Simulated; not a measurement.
# B2Yb2Rh6, PBE: a self-consistent calculation at fixed positions

Program: an electronic-structure code (development build), plane waves with its own PAW datasets. The cell matches entry 1511320 of the Crystallography Open Database, at 1.033 times its volume per atom.

## Input

Lengths are in Å, energies in eV and positions fractional. Keys for the starting density, mixing and convergence are left out.

```yaml
crystal:
  lattice:
    - [4.18475763, 0.0, 4.18475763]
    - [0.0, 4.18475763, 0.0]
    - [4.18475763, 0.0, -4.18475763]
  atoms:
    - { symbol: B, position: [0.0, 0.5, 0.5] }
    - { symbol: B, position: [0.5, 0.5, 0.0] }
    - { symbol: Yb, position: [0.0, 0.0, 0.0] }
    - { symbol: Yb, position: [0.5, 0.0, 0.5] }
    - { symbol: Rh, position: [0.25, 0.5, 0.75] }
    - { symbol: Rh, position: [0.75, 0.5, 0.25] }
    - { symbol: Rh, position: [0.0, 0.0, 0.5] }
    - { symbol: Rh, position: [0.5, 0.0, 0.0] }
    - { symbol: Rh, position: [0.25, 0.5, 0.25] }
    - { symbol: Rh, position: [0.75, 0.5, 0.75] }
kpoints:
  mp_grid: { grid: [3, 4, 3], shift: [0.5, 0.5, 0.5] }
magnetization:
  spin_polarized: true
scf:
  occupations: { method: fermi_dirac }
hamiltonian:
  pseudopotentials: { kind: paw }
  xc: pbe
basis:
  ecutwfc: 420
```

## Result

- Free energy: -66325.2417 eV per cell, -6632.5242 eV per atom (its zero depends on the PAW datasets)
- Energy extrapolated to zero smearing: -66324.9326 eV per cell
- Valence electrons: 156
- k-points at the start of the run: 6
- Spin: collinear
- Total spin moment of the cell: about 1.3 μB

Electrons near each atom are the smooth valence density's integral over a sphere (radii in Å: B 1.15, Yb 1.40, Rh 1.40). The spheres may overlap, only waves up to 11 Å⁻¹ are summed, and the values aren't ionic charges. The spin moments are the program's own, from other spheres that don't overlap.

| Atom | Electrons | Spin moment, μB |
|---|---|---|
| B 1 | 3.45 | 0.00 |
| B 2 | 3.45 | 0.00 |
| Yb 3 | 22.15 | 0.51 |
| Yb 4 | 22.15 | 0.51 |
| Rh 5 | 16.44 | 0.04 |
| Rh 6 | 16.44 | 0.04 |
| Rh 7 | 16.44 | 0.04 |
| Rh 8 | 16.44 | 0.04 |
| Rh 9 | 16.44 | 0.04 |
| Rh 10 | 16.44 | 0.04 |

Long-wave Fourier components of the smooth valence density, as its integral over the cell times exp(-iG·r), in electrons:

| h k l | d, Å | Re | Im |
|---|---|---|---|
| 0 1 0 | 4.185 | 8.06 | 0.00 |
| 1 0 1 | 4.185 | 8.07 | 0.00 |
| 1 0 -1 | 4.185 | 8.07 | 0.00 |
| 0 0 2 | 2.959 | 13.9 | 0.00 |
| 1 1 1 | 2.959 | 14.0 | 0.00 |
| 1 1 -1 | 2.959 | 14.0 | 0.00 |
| 1 -1 1 | 2.959 | 14.0 | 0.00 |
| 1 -1 -1 | 2.959 | 14.0 | 0.00 |
| 2 0 0 | 2.959 | 13.9 | 0.00 |
| 0 1 2 | 2.416 | 77.9 | 0.00 |
| 0 1 -2 | 2.416 | 77.9 | 0.00 |
| 2 1 0 | 2.416 | 77.9 | 0.00 |
| 2 -1 0 | 2.416 | 77.9 | 0.00 |
| 0 2 0 | 2.092 | 68.6 | 0.00 |

This state isn't known to be the ground state.
